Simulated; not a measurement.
# Li4Zn2Sn2Se8, r2SCAN: a self-consistent calculation at fixed positions

Program: an electronic-structure code (development build), plane waves with its own PAW datasets. The cell matches entry 7035178 of the Crystallography Open Database, at 0.995 times its volume per atom.

## Input

Lengths are in Å, energies in eV and positions fractional. Keys for the starting density, mixing and convergence are left out.

```yaml
crystal:
  lattice:
    - [6.672628, 0.0, 0.0]
    - [0.0, 7.017498, 0.0]
    - [-0.007247, 0.0, 8.308244]
  atoms:
    - { symbol: Li, position: [0.375, 0.159, 0.358] }
    - { symbol: Li, position: [0.875, 0.841, 0.858] }
    - { symbol: Li, position: [0.371, 0.6693, 0.092] }
    - { symbol: Li, position: [0.871, 0.3307, 0.592] }
    - { symbol: Zn, position: [0.36664, 0.67509, 0.61002] }
    - { symbol: Zn, position: [0.86664, 0.32491, 0.11002] }
    - { symbol: Sn, position: [0.86643, 0.82667, 0.35889] }
    - { symbol: Sn, position: [0.36643, 0.17333, 0.85889] }
    - { symbol: Se, position: [0.48956, 0.8181, 0.36109] }
    - { symbol: Se, position: [0.98956, 0.1819, 0.86109] }
    - { symbol: Se, position: [0.48933, 0.343, 0.61073] }
    - { symbol: Se, position: [0.98933, 0.657, 0.11073] }
    - { symbol: Se, position: [0.48955, 0.83501, 0.8544] }
    - { symbol: Se, position: [0.98955, 0.16499, 0.3544] }
    - { symbol: Se, position: [0.997, 0.67102, 0.60871] }
    - { symbol: Se, position: [0.497, 0.32898, 0.10871] }
kpoints:
  mp_grid: { grid: [3, 3, 2], shift: [0.5, 0.5, 0.5] }
magnetization:
  spin_polarized: false
scf:
  occupations: { method: fermi_dirac, width: 0.0775 }
  lower_state_search: "off"
hamiltonian:
  pseudopotentials: { kind: paw }
  xc: r2scan
basis:
  ecutwfc: 500
```

## Result

- Free energy: -63389.3128 eV per cell, -3961.8321 eV per atom (its zero depends on the PAW datasets)
- Energy extrapolated to zero smearing: -63389.3128 eV per cell
- Valence electrons: 192
- k-points at the start of the run: 6
- Spin: not polarised

Electrons near each atom are the smooth valence density's integral over a sphere (radii in Å: Li 1.40, Zn 1.40, Sn 1.40, Se 1.40). The spheres may overlap, only waves up to 11 Å⁻¹ are summed, and the values aren't ionic charges.

| Atom | Electrons |
|---|---|
| Li 1 | 2.78 |
| Li 2 | 2.78 |
| Li 3 | 2.82 |
| Li 4 | 2.82 |
| Zn 5 | 11.30 |
| Zn 6 | 11.30 |
| Sn 7 | 12.32 |
| Sn 8 | 12.32 |
| Se 9 | 15.15 |
| Se 10 | 15.15 |
| Se 11 | 15.12 |
| Se 12 | 15.12 |
| Se 13 | 15.15 |
| Se 14 | 15.15 |
| Se 15 | 15.14 |
| Se 16 | 15.14 |

Long-wave Fourier components of the smooth valence density, as the integral over the cell of the density times exp(-iG·r), in electrons:

| h k l | d, Å | Re | Im |
|---|---|---|---|
| 0 1 0 | 7.018 | -1.39 | 0.00 |
| 0 1 1 | 5.361 | 2.65 | -23.8 |
| 0 1 -1 | 5.361 | -2.65 | -23.8 |
| 1 0 -1 | 5.205 | -17.8 | 18.6 |
| 1 0 1 | 5.200 | 20.3 | -15.3 |
| 1 1 0 | 4.836 | 0.53 | -0.87 |
| 1 -1 0 | 4.836 | -0.53 | 0.87 |
| 1 1 -1 | 4.180 | -9.16 | -6.39 |
| 1 -1 -1 | 4.180 | -9.16 | -6.39 |
| 1 1 1 | 4.178 | -8.18 | -9.22 |
| 1 -1 1 | 4.178 | -8.18 | -9.22 |
| 0 0 2 | 4.154 | -0.81 | 0.49 |
| 0 1 2 | 3.575 | -14.1 | 66.7 |
| 0 1 -2 | 3.575 | -14.1 | -66.7 |

This state isn't known to be the ground state.
